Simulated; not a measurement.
# LuCu5, a composed functional: a self-consistent calculation at fixed positions

Program: an electronic-structure code (development build), plane waves with its own PAW datasets. The cell is a slab in vacuum. It was generated, and needn't be a real material.

## Input

Lengths are in Å, energies in eV and positions fractional. Keys for the starting density, mixing and convergence are left out.

```yaml
crystal:
  lattice:
    - [4.901837, 0.0, 0.0]
    - [0.399561, -7.198542, 0.0]
    - [0.0, 0.0, 11.863101]
  atoms:
    - { symbol: Lu, position: [0.877808, 0.134791, 0.05152] }
    - { symbol: Cu, position: [0.663745, 0.753813, 0.054414] }
    - { symbol: Cu, position: [0.117582, 0.748552, 0.048558] }
    - { symbol: Cu, position: [0.394189, 0.006965, 0.160043] }
    - { symbol: Cu, position: [0.893973, 0.493811, 0.1578] }
    - { symbol: Cu, position: [0.382942, 0.351062, 0.050366] }
kpoints:
  mp_grid: { grid: [4, 3, 1], shift: [0.5, 0.5, 0.0] }
magnetization:
  spin_polarized: false
scf:
  occupations: { method: fermi_dirac }
  lower_state_search: "off"
hamiltonian:
  pseudopotentials: { kind: paw }
  xc: { exchange: r2scan, correlation: pbe }
basis:
  ecutwfc: 500
```

## Result

- Free energy: -47886.3574 eV per cell, -7981.0596 eV per atom (its zero depends on the PAW datasets)
- Energy extrapolated to zero smearing: -47886.3087 eV per cell
- Valence electrons: 120
- k-points at the start of the run: 6
- Spin: not polarised

Electrons near each atom are the smooth valence density's integral over a sphere (radii in Å: Lu 1.40, Cu 1.40). The spheres may overlap, only waves up to 11 Å⁻¹ are summed, and the values aren't ionic charges.

| Atom | Electrons |
|---|---|
| Lu 1 | 22.64 |
| Cu 2 | 18.43 |
| Cu 3 | 18.40 |
| Cu 4 | 18.23 |
| Cu 5 | 18.22 |
| Cu 6 | 18.18 |

Long-wave Fourier components of the smooth valence density, as the integral over the cell of the density times exp(-iG·r), in electrons:

| h k l | d, Å | Re | Im |
|---|---|---|---|
| 0 0 1 | 11.863 | 96.1 | -56.7 |
| 0 1 0 | 7.199 | 4.65 | 2.96 |
| 0 1 1 | 6.154 | 4.20 | 1.76 |
| 0 1 -1 | 6.154 | 3.81 | 5.14 |
| 0 0 2 | 5.932 | 45.4 | -77.2 |
| 1 0 0 | 4.894 | 6.16 | 6.23 |
| 0 1 2 | 4.578 | 4.21 | 1.68 |
| 0 1 -2 | 4.578 | 1.18 | 6.54 |
| 1 0 1 | 4.524 | 8.37 | 4.11 |
| 1 0 -1 | 4.524 | 3.51 | 7.26 |
| 1 1 0 | 4.156 | -11.1 | -1.17 |
| 0 0 3 | 3.954 | 6.70 | -61.1 |
| 1 -1 0 | 3.947 | -7.60 | -7.15 |
| 1 1 1 | 3.922 | -11.2 | 24.1 |

This state isn't known to be the ground state.
